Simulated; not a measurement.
# F4Hg, PBE: a self-consistent calculation at fixed positions

Program: an electronic-structure code (development build), plane waves with its own PAW datasets. The cell is a known structure type with other elements put in, at an estimated volume. It was generated, and needn't be a real material.

## Input

Lengths are in Å, energies in eV and positions fractional. Keys for the starting density, mixing and convergence are left out.

```yaml
crystal:
  lattice:
    - [0.0, 4.166053, 0.0]
    - [4.166053, 0.0, 0.0]
    - [2.083026, 2.083026, -3.938475]
  atoms:
    - { symbol: F, position: [0.245, 0.245, 0.51] }
    - { symbol: F, position: [0.755, 0.755, 0.49] }
    - { symbol: F, position: [0.5, 0.0, 0.0] }
    - { symbol: F, position: [0.0, 0.5, 0.0] }
    - { symbol: Hg, position: [0.0, 0.0, 0.0] }
kpoints:
  mp_grid: { grid: [5, 5, 5], shift: [0.0, 0.0, 0.0] }
magnetization:
  spin_polarized: false
scf:
  occupations: { method: cold, width: 0.037 }
  lower_state_search: "off"
hamiltonian:
  pseudopotentials: { kind: paw }
  xc: pbe
basis:
  ecutwfc: 420
```

## Result

- Free energy: -17039.8465 eV per cell, -3407.9693 eV per atom (its zero depends on the PAW datasets)
- Energy extrapolated to zero smearing: -17039.8463 eV per cell
- Valence electrons: 48
- k-points at the start of the run: 18
- Spin: not polarised

Electrons near each atom are the smooth valence density's integral over a sphere (radii in Å: F 0.96, Hg 1.40). The spheres may overlap, only waves up to 11 Å⁻¹ are summed, and the values aren't ionic charges.

| Atom | Electrons |
|---|---|
| F 1 | 6.63 |
| F 2 | 6.63 |
| F 3 | 6.65 |
| F 4 | 6.65 |
| Hg 5 | 18.94 |

Long-wave Fourier components of the smooth valence density, as its integral over the cell times exp(-iG·r), in electrons:

| h k l | d, Å | Re | Im |
|---|---|---|---|
| 0 0 1 | 3.938 | 14.5 | 0.00 |
| 0 1 0 | 3.683 | 14.4 | 0.00 |
| 1 0 0 | 3.683 | 14.4 | 0.00 |
| 0 1 1 | 3.683 | 14.4 | 0.00 |
| 1 0 1 | 3.683 | 14.4 | 0.00 |
| 1 1 1 | 2.946 | 12.0 | 0.00 |
| 1 -1 0 | 2.946 | 12.0 | 0.00 |
| 1 1 0 | 2.359 | -8.67 | 0.00 |
| 1 -1 1 | 2.359 | -8.67 | 0.00 |
| 1 -1 -1 | 2.359 | -8.67 | 0.00 |
| 1 1 2 | 2.359 | -8.67 | 0.00 |
| 0 1 2 | 2.221 | 8.19 | 0.00 |
| 0 1 -1 | 2.221 | 8.19 | 0.00 |
| 1 0 2 | 2.221 | 8.19 | 0.00 |

This state isn't known to be the ground state.
